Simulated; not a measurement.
# B6N8, PBE: a self-consistent calculation at fixed positions

Program: an electronic-structure code (development build), plane waves with its own PAW datasets. The cell is a known structure type with other elements put in, then strained and with its atoms displaced. It was generated, and needn't be a real material.

## Input

Lengths are in Å, energies in eV and positions fractional. Keys for the starting density, mixing and convergence are left out.

```yaml
crystal:
  lattice:
    - [3.307457, 5.729486, -0.018197]
    - [-3.284016, 5.715953, 0.112412]
    - [-0.049917, 0.020789, 2.516355]
  atoms:
    - { symbol: B, position: [0.764812, 0.410709, 0.228112] }
    - { symbol: B, position: [0.598931, 0.16703, 0.775715] }
    - { symbol: B, position: [0.814617, 0.764303, 0.201942] }
    - { symbol: B, position: [0.255209, 0.571281, 0.795982] }
    - { symbol: B, position: [0.407826, 0.833006, 0.291312] }
    - { symbol: B, position: [0.158564, 0.228375, 0.765501] }
    - { symbol: "N", position: [0.018811, 0.280334, 0.200279] }
    - { symbol: "N", position: [0.718245, 0.316806, 0.720778] }
    - { symbol: "N", position: [0.686905, 0.023748, 0.20814] }
    - { symbol: "N", position: [0.952817, 0.681311, 0.742908] }
    - { symbol: "N", position: [0.297458, 0.667215, 0.2571] }
    - { symbol: "N", position: [0.315165, 0.977279, 0.771338] }
    - { symbol: "N", position: [0.664454, 0.67867, 0.259844] }
    - { symbol: "N", position: [0.35206, 0.310762, 0.801921] }
kpoints:
  mp_grid: { grid: [3, 3, 7], shift: [0.5, 0.0, 0.5] }
magnetization:
  spin_polarized: false
scf:
  occupations: { method: fermi_dirac, width: 0.0159 }
  lower_state_search: "off"
hamiltonian:
  pseudopotentials: { kind: paw }
  xc: pbe
basis:
  ecutwfc: 420
```

## Result

- Free energy: -4008.7590 eV per cell, -286.3399 eV per atom (its zero depends on the PAW datasets)
- Energy extrapolated to zero smearing: -4008.7554 eV per cell
- Valence electrons: 58
- k-points at the start of the run: 32
- Spin: not polarised

Electrons near each atom are the smooth valence density's integral over a sphere (radii in Å: B 1.15, N 1.02). The spheres may overlap, only waves up to 11 Å⁻¹ are summed, and the values aren't ionic charges.

| Atom | Electrons |
|---|---|
| B 1 | 4.81 |
| B 2 | 5.05 |
| B 3 | 5.30 |
| B 4 | 4.38 |
| B 5 | 4.60 |
| B 6 | 4.78 |
| N 7 | 5.39 |
| N 8 | 5.26 |
| N 9 | 5.37 |
| N 10 | 5.14 |
| N 11 | 5.24 |
| N 12 | 5.35 |
| N 13 | 5.39 |
| N 14 | 5.25 |

Long-wave Fourier components of the smooth valence density, as its integral over the cell times exp(-iG·r), in electrons:

| h k l | d, Å | Re | Im |
|---|---|---|---|
| 1 1 0 | 5.722 | -3.99 | -1.24 |
| 1 0 0 | 5.721 | -3.44 | 1.44 |
| 0 1 0 | 5.698 | -2.70 | -0.90 |
| 2 1 0 | 3.308 | -5.18 | -2.51 |
| 1 2 0 | 3.295 | -4.64 | -2.12 |
| 1 -1 0 | 3.294 | -4.30 | 0.38 |
| 2 2 0 | 2.861 | -8.58 | -0.79 |
| 2 0 0 | 2.860 | -9.72 | 1.95 |
| 0 2 0 | 2.849 | -9.36 | -1.93 |
| 0 0 1 | 2.515 | 2.78 | -0.09 |
| 0 1 1 | 2.338 | 6.71 | -1.65 |
| 1 0 -1 | 2.325 | -4.86 | -0.78 |
| 1 1 1 | 2.316 | -6.16 | 0.14 |
| 1 1 -1 | 2.288 | 3.04 | 1.64 |

This state isn't known to be the ground state.
